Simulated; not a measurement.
# AlHgO4, PBE: a self-consistent calculation at fixed positions

Program: an electronic-structure code (development build), plane waves with its own PAW datasets. The cell is a known structure type with other elements put in, at an estimated volume. It was generated, and needn't be a real material.

## Input

Lengths are in Å, energies in eV and positions fractional. Keys for the starting density, mixing and convergence are left out.

```yaml
crystal:
  lattice:
    - [4.02529, 0.0, 0.0]
    - [0.0, 2.62829, 0.0]
    - [0.192025, 0.0, 4.2286]
  atoms:
    - { symbol: Al, position: [0.0, 0.0, 0.0] }
    - { symbol: Hg, position: [0.5, 0.5, 0.5] }
    - { symbol: O, position: [0.69, 0.0, 0.33] }
    - { symbol: O, position: [0.31, 0.0, 0.67] }
    - { symbol: O, position: [0.774, 0.5, 0.814] }
    - { symbol: O, position: [0.226, 0.5, 0.186] }
kpoints:
  mp_grid: { grid: [5, 7, 4], shift: [0.5, 0.5, 0.5] }
magnetization:
  spin_polarized: false
scf:
  occupations: { method: fermi_dirac }
  lower_state_search: "off"
hamiltonian:
  pseudopotentials: { kind: paw }
  xc: pbe
basis:
  ecutwfc: 420
```

## Result

- Free energy: -16600.9935 eV per cell, -2766.8323 eV per atom (its zero depends on the PAW datasets)
- Energy extrapolated to zero smearing: -16600.9604 eV per cell
- Valence electrons: 47
- k-points at the start of the run: 40
- Spin: not polarised

Electrons near each atom are the smooth valence density's integral over a sphere (radii in Å: Al 1.40, Hg 1.40, O 0.95). The spheres may overlap, only waves up to 11 Å⁻¹ are summed, and the values aren't ionic charges.

| Atom | Electrons |
|---|---|
| Al 1 | 5.22 |
| Hg 2 | 23.37 |
| O 3 | 6.52 |
| O 4 | 6.52 |
| O 5 | 6.11 |
| O 6 | 6.11 |

Long-wave Fourier components of the smooth valence density, as its integral over the cell times exp(-iG·r), in electrons:

| h k l | d, Å | Re | Im |
|---|---|---|---|
| 0 0 1 | 4.229 | -14.8 | 0.00 |
| 1 0 0 | 4.021 | -15.8 | 0.00 |
| 1 0 1 | 2.982 | 13.7 | 0.00 |
| 1 0 -1 | 2.850 | 15.0 | 0.00 |
| 0 1 0 | 2.628 | -10.6 | 0.00 |
| 0 1 1 | 2.232 | 2.86 | 0.00 |
| 0 1 -1 | 2.232 | 2.86 | 0.00 |
| 1 1 0 | 2.200 | 5.27 | 0.00 |
| 1 -1 0 | 2.200 | 5.27 | 0.00 |
| 0 0 2 | 2.114 | 0.23 | 0.00 |
| 2 0 0 | 2.011 | -2.76 | 0.00 |
| 1 1 1 | 1.972 | 3.65 | 0.00 |
| 1 -1 1 | 1.972 | 3.65 | 0.00 |
| 1 1 -1 | 1.932 | -17.1 | 0.00 |

This state isn't known to be the ground state.
